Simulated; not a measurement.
# Cr8Ta4, PBE: a self-consistent calculation at fixed positions

Program: an electronic-structure code (development build), plane waves with its own PAW datasets. The cell is strained, with displaced atoms. It was generated, and needn't be a real material.

## Input

Lengths are in Å, energies in eV and positions fractional. Keys for the starting density, mixing and convergence are left out.

```yaml
crystal:
  lattice:
    - [4.821895, -0.0287, 0.042724]
    - [-2.435803, 4.182524, -0.019094]
    - [0.069937, 0.004287, 7.967006]
  atoms:
    - { symbol: Cr, position: [0.804633, 0.669106, 0.247832] }
    - { symbol: Cr, position: [0.178235, 0.818706, 0.737983] }
    - { symbol: Cr, position: [0.339081, 0.127881, 0.262007] }
    - { symbol: Cr, position: [0.169559, 0.286459, 0.738574] }
    - { symbol: Cr, position: [0.798309, 0.149405, 0.244498] }
    - { symbol: Cr, position: [0.682763, 0.852435, 0.736554] }
    - { symbol: Ta, position: [0.356496, 0.679111, 0.06381] }
    - { symbol: Ta, position: [0.663739, 0.296638, 0.588399] }
    - { symbol: Ta, position: [0.342114, 0.682608, 0.439358] }
    - { symbol: Ta, position: [0.666691, 0.345041, 0.942509] }
    - { symbol: Cr, position: [0.026505, 0.98506, 0.028249] }
    - { symbol: Cr, position: [0.994846, 0.986657, 0.510695] }
kpoints:
  mp_grid: { grid: [4, 4, 3], shift: [0.5, 0.0, 0.5] }
magnetization:
  spin_polarized: false
scf:
  occupations: { method: fermi_dirac }
  lower_state_search: "off"
hamiltonian:
  pseudopotentials: { kind: paw }
  xc: pbe
basis:
  ecutwfc: 420
```

## Result

- Free energy: -66749.3927 eV per cell, -5562.4494 eV per atom (its zero depends on the PAW datasets)
- Energy extrapolated to zero smearing: -66749.1881 eV per cell
- Valence electrons: 164
- k-points at the start of the run: 24
- Spin: not polarised

Electrons near each atom are the smooth valence density's integral over a sphere (radii in Å: Cr 1.40, Ta 1.40). The spheres may overlap, only waves up to 11 Å⁻¹ are summed, and the values aren't ionic charges.

| Atom | Electrons |
|---|---|
| Cr 1 | 14.24 |
| Cr 2 | 14.21 |
| Cr 3 | 14.31 |
| Cr 4 | 14.28 |
| Cr 5 | 14.22 |
| Cr 6 | 14.32 |
| Ta 7 | 11.36 |
| Ta 8 | 11.50 |
| Ta 9 | 11.40 |
| Ta 10 | 11.33 |
| Cr 11 | 14.16 |
| Cr 12 | 14.34 |

Long-wave Fourier components of the smooth valence density, as its integral over the cell times exp(-iG·r), in electrons:

| h k l | d, Å | Re | Im |
|---|---|---|---|
| 0 0 1 | 7.966 | -2.67 | -0.12 |
| 1 -1 0 | 4.195 | 13.5 | -4.25 |
| 0 1 0 | 4.168 | 25.2 | 3.19 |
| 1 0 0 | 4.152 | 9.68 | 1.50 |
| 0 0 2 | 3.983 | -21.8 | -12.2 |
| 1 -1 1 | 3.735 | -6.39 | -2.48 |
| 1 0 1 | 3.706 | 8.03 | 3.93 |
| 0 1 1 | 3.695 | -6.14 | -1.49 |
| 0 1 -1 | 3.691 | -1.24 | 1.50 |
| 1 -1 -1 | 3.689 | 8.06 | -4.05 |
| 1 0 -1 | 3.658 | -9.62 | -2.35 |
| 1 -1 2 | 2.910 | 2.87 | -2.93 |
| 1 0 2 | 2.897 | 4.88 | -8.52 |
| 0 1 2 | 2.881 | -3.53 | -3.11 |

This state isn't known to be the ground state.
